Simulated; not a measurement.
# Ni2O2, r2SCAN: a self-consistent calculation at fixed positions

Program: an electronic-structure code (development build), plane waves with its own PAW datasets. The cell is a known structure type with other elements put in, at an estimated volume. It was generated, and needn't be a real material.

## Input

Lengths are in Å, energies in eV and positions fractional. Keys for the starting density, mixing and convergence are left out.

```yaml
crystal:
  lattice:
    - [4.24806186, 2.12403093, 2.12403093]
    - [2.12403093, 4.24806186, 2.12403093]
    - [2.12403093, 2.12403093, 4.24806186]
  atoms:
    - { symbol: Ni, position: [0.0, 0.0, 0.0], spin: 2.0 }
    - { symbol: Ni, position: [0.5, 0.5, 0.5], spin: -2.0 }
    - { symbol: O, position: [0.25, 0.25, 0.25] }
    - { symbol: O, position: [0.75, 0.75, 0.75] }
kpoints:
  mp_grid: { grid: [7, 7, 7], shift: [0.0, 0.0, 0.0] }
magnetization:
  spin_polarized: true
scf:
  occupations: { method: fermi_dirac, width: 0.0355 }
hamiltonian:
  pseudopotentials: { kind: paw }
  xc: r2scan
basis:
  ecutwfc: 500
```

## Result

- Free energy: -12827.1297 eV per cell, -3206.7824 eV per atom (its zero depends on the PAW datasets)
- Energy extrapolated to zero smearing: -12827.1297 eV per cell
- Valence electrons: 48
- k-points at the start of the run: 44
- Spin: collinear
- Total spin moment of the cell: about 0.0 μB

Electrons near each atom are the smooth valence density's integral over a sphere (radii in Å: Ni 1.38, O 0.95). The spheres may overlap, only waves up to 11 Å⁻¹ are summed, and the values aren't ionic charges. The spin moments are the program's own, from other spheres that don't overlap.

| Atom | Electrons | Spin moment, μB |
|---|---|---|
| Ni 1 | 17.40 | 1.59 |
| Ni 2 | 17.40 | -1.59 |
| O 3 | 5.70 | 0.00 |
| O 4 | 5.70 | 0.00 |

Long-wave Fourier components of the smooth valence density, as its integral over the cell times exp(-iG·r), in electrons:

| h k l | d, Å | Re | Im |
|---|---|---|---|
| 0 1 1 | 2.453 | 16.6 | 0.00 |
| 1 0 1 | 2.453 | 16.6 | 0.00 |
| 1 1 0 | 2.453 | 16.6 | 0.00 |
| 2 2 2 | 2.453 | 16.6 | 0.00 |
| 1 1 2 | 2.124 | 28.5 | 0.00 |
| 1 2 1 | 2.124 | 28.5 | 0.00 |
| 2 1 1 | 2.124 | 28.5 | 0.00 |
| 0 1 -1 | 1.502 | 19.4 | 0.00 |
| 1 0 -1 | 1.502 | 19.4 | 0.00 |
| 1 -1 0 | 1.502 | 19.4 | 0.00 |
| 2 3 3 | 1.502 | 19.4 | 0.00 |
| 3 2 3 | 1.502 | 19.4 | 0.00 |
| 3 3 2 | 1.502 | 19.4 | 0.00 |
| 0 0 2 | 1.281 | 10.3 | 0.00 |

This state isn't known to be the ground state.
